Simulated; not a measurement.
# O8P2I2Sn4, RPBE: a self-consistent calculation at fixed positions

Program: an electronic-structure code (development build), plane waves with its own PAW datasets. The cell is a known structure type with other elements put in, then strained and with its atoms displaced. It was generated, and needn't be a real material.

## Input

Lengths are in Å, energies in eV and positions fractional. Keys for the starting density, mixing and convergence are left out.

```yaml
crystal:
  lattice:
    - [-14.561182, -0.233757, -0.068465]
    - [0.024003, 0.043556, 5.161093]
    - [0.086979, 4.620762, 2.620395]
  atoms:
    - { symbol: O, position: [0.853229, 0.313913, 0.631881] }
    - { symbol: O, position: [0.153134, 0.926282, 0.333188] }
    - { symbol: O, position: [0.659345, 0.279167, 0.629355] }
    - { symbol: O, position: [0.325831, 0.888714, 0.372404] }
    - { symbol: O, position: [0.742384, 0.990157, 0.063477] }
    - { symbol: O, position: [0.255552, 0.041161, 0.926519] }
    - { symbol: P, position: [0.763637, 0.085408, 0.709846] }
    - { symbol: P, position: [0.248708, 0.75835, 0.290205] }
    - { symbol: I, position: [0.995716, 0.528288, 0.961483] }
    - { symbol: I, position: [0.50233, 0.439046, 0.038093] }
    - { symbol: O, position: [0.759973, 0.773151, 0.682957] }
    - { symbol: O, position: [0.25897, 0.409846, 0.300123] }
    - { symbol: Sn, position: [0.885343, 0.811416, 0.424565] }
    - { symbol: Sn, position: [0.108528, 0.210765, 0.580699] }
    - { symbol: Sn, position: [0.614089, 0.785888, 0.409306] }
    - { symbol: Sn, position: [0.391217, 0.222846, 0.575486] }
kpoints:
  mp_grid: { grid: [2, 4, 4], shift: [0.5, 0.0, 0.0] }
magnetization:
  spin_polarized: false
scf:
  occupations: { method: methfessel_paxton, width: 0.1079 }
  lower_state_search: "off"
hamiltonian:
  pseudopotentials: { kind: paw }
  xc: rpbe
basis:
  ecutwfc: 420
```

## Result

- Free energy: -45244.9298 eV per cell, -2827.8081 eV per atom (its zero depends on the PAW datasets)
- Energy extrapolated to zero smearing: -45244.9298 eV per cell
- Valence electrons: 148
- k-points at the start of the run: 16
- Spin: not polarised

Electrons near each atom are the smooth valence density's integral over a sphere (radii in Å: O 0.95, P 1.39, I 1.40, Sn 1.40). The spheres may overlap, only waves up to 11 Å⁻¹ are summed, and the values aren't ionic charges.

| Atom | Electrons |
|---|---|
| O 1 | 5.70 |
| O 2 | 5.62 |
| O 3 | 5.64 |
| O 4 | 5.90 |
| O 5 | 5.66 |
| O 6 | 5.63 |
| P 7 | 6.85 |
| P 8 | 7.59 |
| I 9 | 15.13 |
| I 10 | 15.12 |
| O 11 | 5.69 |
| O 12 | 5.60 |
| Sn 13 | 12.01 |
| Sn 14 | 11.83 |
| Sn 15 | 11.87 |
| Sn 16 | 11.91 |

Long-wave Fourier components of the smooth valence density, as its integral over the cell times exp(-iG·r), in electrons:

| h k l | d, Å | Re | Im |
|---|---|---|---|
| 1 0 0 | 14.555 | 1.03 | 0.95 |
| 2 0 0 | 7.277 | -1.23 | 1.80 |
| 3 0 0 | 4.852 | 0.84 | 2.92 |
| 0 0 1 | 4.597 | -20.0 | -1.13 |
| 0 1 1 | 4.533 | 0.25 | -4.19 |
| 0 1 0 | 4.468 | 0.67 | -4.81 |
| 1 0 -1 | 4.424 | 10.5 | -7.88 |
| 1 -1 -1 | 4.357 | -20.9 | 1.88 |
| 1 0 1 | 4.343 | -12.0 | 6.61 |
| 1 1 1 | 4.299 | 16.1 | 0.77 |
| 1 1 0 | 4.281 | -16.3 | 5.28 |
| 1 -1 0 | 4.262 | 18.8 | -8.66 |
| 2 0 -1 | 3.944 | 21.8 | -3.20 |
| 2 -1 -1 | 3.889 | -31.9 | 0.12 |

This state isn't known to be the ground state.
